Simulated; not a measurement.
# I6La2, PBE: a self-consistent calculation at fixed positions

Program: an electronic-structure code (development build), plane waves with its own PAW datasets. The cell is a known structure type with other elements put in, at an estimated volume. It was generated, and needn't be a real material.

## Input

Lengths are in Å, energies in eV and positions fractional. Keys for the starting density, mixing and convergence are left out.

```yaml
crystal:
  lattice:
    - [7.486927, 0.0, 0.0]
    - [-3.743463, 6.483876, 0.0]
    - [-3.743463, 2.161292, 6.96049]
  atoms:
    - { symbol: I, position: [0.07123, 0.58246, 0.24936] }
    - { symbol: I, position: [0.41754, 0.23941, 0.24936] }
    - { symbol: I, position: [0.76059, 0.92877, 0.24936] }
    - { symbol: I, position: [0.92877, 0.41754, 0.75064] }
    - { symbol: I, position: [0.58246, 0.76059, 0.75064] }
    - { symbol: I, position: [0.23941, 0.07123, 0.75064] }
    - { symbol: La, position: [0.16627, 0.83373, 0.49881] }
    - { symbol: La, position: [0.83373, 0.16627, 0.50119] }
kpoints:
  mp_grid: { grid: [3, 3, 3], shift: [0.0, 0.0, 0.5] }
magnetization:
  spin_polarized: false
scf:
  occupations: { method: fermi_dirac }
  lower_state_search: "off"
hamiltonian:
  pseudopotentials: { kind: paw }
  xc: pbe
basis:
  ecutwfc: 420
```

## Result

- Free energy: -57588.7674 eV per cell, -7198.5959 eV per atom (its zero depends on the PAW datasets)
- Energy extrapolated to zero smearing: -57588.7674 eV per cell
- Valence electrons: 124
- k-points at the start of the run: 6
- Spin: not polarised

Electrons near each atom are the smooth valence density's integral over a sphere (radii in Å: I 1.40, La 1.40). The spheres may overlap, only waves up to 11 Å⁻¹ are summed, and the values aren't ionic charges.

| Atom | Electrons |
|---|---|
| I 1 | 15.18 |
| I 2 | 15.18 |
| I 3 | 15.18 |
| I 4 | 15.18 |
| I 5 | 15.18 |
| I 6 | 15.18 |
| La 7 | 8.29 |
| La 8 | 8.29 |

Long-wave Fourier components of the smooth valence density, as the integral over the cell of the density times exp(-iG·r), in electrons:

| h k l | d, Å | Re | Im |
|---|---|---|---|
| 0 0 1 | 6.960 | -17.1 | 0.00 |
| 0 1 0 | 6.192 | 11.2 | 0.00 |
| 1 0 0 | 6.192 | 11.2 | 0.00 |
| 1 -1 -1 | 6.192 | 11.2 | 0.00 |
| 0 1 1 | 5.508 | -9.60 | 0.00 |
| 1 0 -1 | 5.508 | -9.60 | 0.00 |
| 1 -1 0 | 5.508 | -9.60 | 0.00 |
| 0 1 -1 | 4.066 | -4.30 | 0.00 |
| 1 0 1 | 4.066 | -4.30 | 0.00 |
| 1 -1 -2 | 4.066 | -4.30 | 0.00 |
| 1 1 0 | 3.744 | -24.7 | 0.00 |
| 1 -2 -1 | 3.744 | -24.7 | 0.00 |
| 2 -1 -1 | 3.744 | -24.7 | 0.00 |
| 0 1 2 | 3.511 | 2.62 | 0.00 |

This state isn't known to be the ground state.
